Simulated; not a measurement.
# NaZn4P3, r2SCAN: a self-consistent calculation at fixed positions

Program: an electronic-structure code (development build), plane waves with its own PAW datasets. The cell is a known structure type with other elements put in, at an estimated volume. It was generated, and needn't be a real material.

## Input

Lengths are in Å, energies in eV and positions fractional. Keys for the starting density, mixing and convergence are left out.

```yaml
crystal:
  lattice:
    - [3.912661, 0.0, 0.0]
    - [-1.95633, 3.388468, 0.0]
    - [-1.95633, 1.129489, 10.599676]
  atoms:
    - { symbol: Na, position: [0.5, 0.5, 0.5] }
    - { symbol: Zn, position: [0.09027, 0.90973, 0.27081] }
    - { symbol: Zn, position: [0.90973, 0.09027, 0.72919] }
    - { symbol: Zn, position: [0.30177, 0.69823, 0.90531] }
    - { symbol: Zn, position: [0.69823, 0.30177, 0.09469] }
    - { symbol: P, position: [0.22904, 0.77096, 0.68712] }
    - { symbol: P, position: [0.77096, 0.22904, 0.31288] }
    - { symbol: P, position: [0.0, 0.0, 0.0] }
kpoints:
  mp_grid: { grid: [5, 5, 2], shift: [0.0, 0.0, 0.5] }
magnetization:
  spin_polarized: false
scf:
  occupations: { method: fermi_dirac }
  lower_state_search: "off"
hamiltonian:
  pseudopotentials: { kind: paw }
  xc: r2scan
basis:
  ecutwfc: 500
```

## Result

- Free energy: -17071.7201 eV per cell, -2133.9650 eV per atom (its zero depends on the PAW datasets)
- Energy extrapolated to zero smearing: -17071.7161 eV per cell
- Valence electrons: 72
- k-points at the start of the run: 15
- Spin: not polarised

Electrons near each atom are the smooth valence density's integral over a sphere (radii in Å: Na 1.40, Zn 1.40, P 1.39). The spheres may overlap, only waves up to 11 Å⁻¹ are summed, and the values aren't ionic charges.

| Atom | Electrons |
|---|---|
| Na 1 | 8.25 |
| Zn 2 | 11.56 |
| Zn 3 | 11.56 |
| Zn 4 | 11.42 |
| Zn 5 | 11.42 |
| P 6 | 4.80 |
| P 7 | 4.80 |
| P 8 | 4.76 |

Long-wave Fourier components of the smooth valence density, as its integral over the cell times exp(-iG·r), in electrons:

| h k l | d, Å | Re | Im |
|---|---|---|---|
| 0 0 1 | 10.600 | 8.50 | 0.00 |
| 0 0 2 | 5.300 | -6.21 | 0.00 |
| 0 0 3 | 3.533 | 3.19 | 0.00 |
| 0 1 0 | 3.369 | 5.32 | 0.00 |
| 1 0 0 | 3.369 | 5.32 | 0.00 |
| 1 -1 -1 | 3.369 | 5.32 | 0.00 |
| 0 1 1 | 3.314 | -1.81 | 0.00 |
| 1 0 -1 | 3.314 | -1.81 | 0.00 |
| 1 -1 0 | 3.314 | -1.81 | 0.00 |
| 0 1 -1 | 3.117 | 5.73 | 0.00 |
| 1 0 1 | 3.117 | 5.73 | 0.00 |
| 1 -1 -2 | 3.117 | 5.73 | 0.00 |
| 0 1 2 | 2.990 | -35.4 | 0.00 |
| 1 0 -2 | 2.990 | -35.4 | 0.00 |

This state isn't known to be the ground state.
